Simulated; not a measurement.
# Li4Cr2Cl8, a composed functional: a self-consistent calculation at fixed positions

Program: an electronic-structure code (development build), plane waves with its own PAW datasets. The cell is a slab in vacuum. It was generated, and needn't be a real material.

## Input

Lengths are in Å, energies in eV and positions fractional. Keys for the starting density, mixing and convergence are left out.

```yaml
crystal:
  lattice:
    - [7.344716, 0.0, 0.0]
    - [3.518097, 6.899077, 0.0]
    - [0.0, 0.0, 21.82299262]
  atoms:
    - { symbol: Li, position: [0.749338, 0.728381, 0.40741254] }
    - { symbol: Li, position: [0.158778, 0.161791, 0.38949745] }
    - { symbol: Li, position: [0.463951, 0.431165, 0.4044508] }
    - { symbol: Li, position: [0.27205, 0.247956, 0.52783839] }
    - { symbol: Cr, position: [0.779257, 0.22164, 0.5307361] }
    - { symbol: Cr, position: [0.2917, 0.726289, 0.54251237] }
    - { symbol: Cl, position: [0.131431, 0.555333, 0.46132575] }
    - { symbol: Cl, position: [0.663837, 0.049301, 0.48428377] }
    - { symbol: Cl, position: [0.457979, 0.835457, 0.61050255] }
    - { symbol: Cl, position: [0.940866, 0.393883, 0.60415004] }
    - { symbol: Cl, position: [0.02435, 0.809474, 0.60590696] }
    - { symbol: Cl, position: [0.123452, 0.08345, 0.48023362] }
    - { symbol: Cl, position: [0.577564, 0.587486, 0.47528631] }
    - { symbol: Cl, position: [0.524152, 0.345561, 0.5991387] }
kpoints:
  mp_grid: { grid: [3, 3, 1], shift: [0.5, 0.5, 0.0] }
magnetization:
  spin_polarized: false
scf:
  occupations: { method: gaussian, width: 0.0668 }
  lower_state_search: "off"
hamiltonian:
  pseudopotentials: { kind: paw }
  xc: { exchange: { pbe: 0.71, b88: 0.29 }, correlation: pbesol }
efield:
  axis: 3
  dipole_correction: true
  amplitude: 0.216
basis:
  ecutwfc: 420
```

## Result

- Free energy: -16264.7550 eV per cell, -1161.7682 eV per atom (its zero depends on the PAW datasets)
- Energy extrapolated to zero smearing: -16264.6950 eV per cell
- Valence electrons: 96
- k-points at the start of the run: 5
- Spin: not polarised

Electrons near each atom are the smooth valence density's integral over a sphere (radii in Å: Li 1.40, Cr 1.40, Cl 1.28). The spheres may overlap, only waves up to 11 Å⁻¹ are summed, and the values aren't ionic charges.

| Atom | Electrons |
|---|---|
| Li 1 | 2.31 |
| Li 2 | 2.61 |
| Li 3 | 2.49 |
| Li 4 | 2.60 |
| Cr 5 | 13.24 |
| Cr 6 | 13.09 |
| Cl 7 | 6.19 |
| Cl 8 | 6.29 |
| Cl 9 | 6.12 |
| Cl 10 | 6.10 |
| Cl 11 | 6.14 |
| Cl 12 | 6.28 |
| Cl 13 | 6.25 |
| Cl 14 | 6.18 |

Long-wave Fourier components of the smooth valence density, as its integral over the cell times exp(-iG·r), in electrons:

| h k l | d, Å | Re | Im |
|---|---|---|---|
| 0 0 1 | 21.823 | -86.0 | 14.5 |
| 0 0 2 | 10.912 | 61.0 | -22.9 |
| 0 0 3 | 7.274 | -31.8 | 22.2 |
| 0 1 0 | 6.899 | -3.76 | -0.72 |
| 0 1 1 | 6.578 | 0.69 | 1.27 |
| 0 1 -1 | 6.578 | 5.18 | 1.44 |
| 1 0 0 | 6.543 | -2.50 | -2.49 |
| 1 1 0 | 6.423 | 24.2 | -3.27 |
| 1 0 1 | 6.268 | 2.32 | 1.64 |
| 1 0 -1 | 6.268 | 2.36 | 2.36 |
| 1 1 1 | 6.162 | -22.1 | 9.89 |
| 1 1 -1 | 6.162 | -24.5 | -4.99 |
| 0 1 2 | 5.831 | 2.18 | -3.09 |
| 0 1 -2 | 5.831 | -3.64 | -2.83 |

This state isn't known to be the ground state.
